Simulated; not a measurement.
# Mg4Pd4Eu4, a composed functional: a self-consistent calculation at fixed positions

Program: an electronic-structure code (development build), plane waves with its own PAW datasets. The cell is disordered. It was generated, and needn't be a real material.

## Input

Lengths are in Å, energies in eV and positions fractional. Keys for the starting density, mixing and convergence are left out.

```yaml
crystal:
  lattice:
    - [5.444495, -0.32359, -0.652777]
    - [-1.034291, 8.176025, 0.812028]
    - [-0.13095, 0.116189, 6.609673]
  atoms:
    - { symbol: Mg, position: [0.760548, 0.89231, 0.714294] }
    - { symbol: Mg, position: [0.404076, 0.59398, 0.03604] }
    - { symbol: Mg, position: [0.931623, 0.641286, 0.950392] }
    - { symbol: Mg, position: [0.546584, 0.508536, 0.694314] }
    - { symbol: Pd, position: [0.280295, 0.36346, 0.336878] }
    - { symbol: Pd, position: [0.785913, 0.433407, 0.406491] }
    - { symbol: Pd, position: [0.138606, 0.639649, 0.610709] }
    - { symbol: Pd, position: [0.319838, 0.883899, 0.847013] }
    - { symbol: Eu, position: [0.808132, 0.807528, 0.291114] }
    - { symbol: Eu, position: [0.387055, 0.019542, 0.384269] }
    - { symbol: Eu, position: [0.707554, 0.256655, 0.027599] }
    - { symbol: Eu, position: [0.144045, 0.207732, 0.747816] }
kpoints:
  mp_grid: { grid: [4, 3, 3], shift: [0.5, 0.5, 0.5] }
magnetization:
  spin_polarized: false
scf:
  occupations: { method: fermi_dirac }
  lower_state_search: "off"
hamiltonian:
  pseudopotentials: { kind: paw }
  xc: { exchange: rpbe, correlation: pbe }
basis:
  ecutwfc: 420
```

## Result

- Free energy: -70711.6294 eV per cell, -5892.6358 eV per atom (its zero depends on the PAW datasets)
- Energy extrapolated to zero smearing: -70709.9160 eV per cell
- Valence electrons: 180
- k-points at the start of the run: 18
- Spin: not polarised

Electrons near each atom are the smooth valence density's integral over a sphere (radii in Å: Mg 1.40, Pd 1.40, Eu 1.40). The spheres may overlap, only waves up to 11 Å⁻¹ are summed, and the values aren't ionic charges.

| Atom | Electrons |
|---|---|
| Mg 1 | 9.05 |
| Mg 2 | 9.08 |
| Mg 3 | 9.16 |
| Mg 4 | 9.17 |
| Pd 5 | 17.19 |
| Pd 6 | 17.22 |
| Pd 7 | 17.27 |
| Pd 8 | 17.26 |
| Eu 9 | 14.82 |
| Eu 10 | 14.78 |
| Eu 11 | 14.79 |
| Eu 12 | 14.79 |

Long-wave Fourier components of the smooth valence density, as its integral over the cell times exp(-iG·r), in electrons:

| h k l | d, Å | Re | Im |
|---|---|---|---|
| 0 1 0 | 8.089 | -16.3 | 5.72 |
| 0 0 1 | 6.519 | -13.4 | 7.20 |
| 1 0 0 | 5.350 | -3.77 | -9.99 |
| 0 1 1 | 5.325 | -5.79 | 10.8 |
| 1 -1 0 | 4.886 | -6.22 | -15.4 |
| 0 1 -1 | 4.859 | 22.8 | -5.30 |
| 1 0 -1 | 4.402 | -25.6 | -0.89 |
| 1 -1 -1 | 4.264 | -0.41 | 12.4 |
| 1 1 0 | 4.133 | -10.3 | -0.52 |
| 0 2 0 | 4.044 | -2.03 | 16.3 |
| 1 0 1 | 3.912 | 11.6 | 15.2 |
| 1 -1 1 | 3.631 | -13.0 | -2.43 |
| 0 2 1 | 3.590 | -2.52 | -14.4 |
| 1 1 -1 | 3.563 | 10.2 | -18.3 |

This state isn't known to be the ground state.
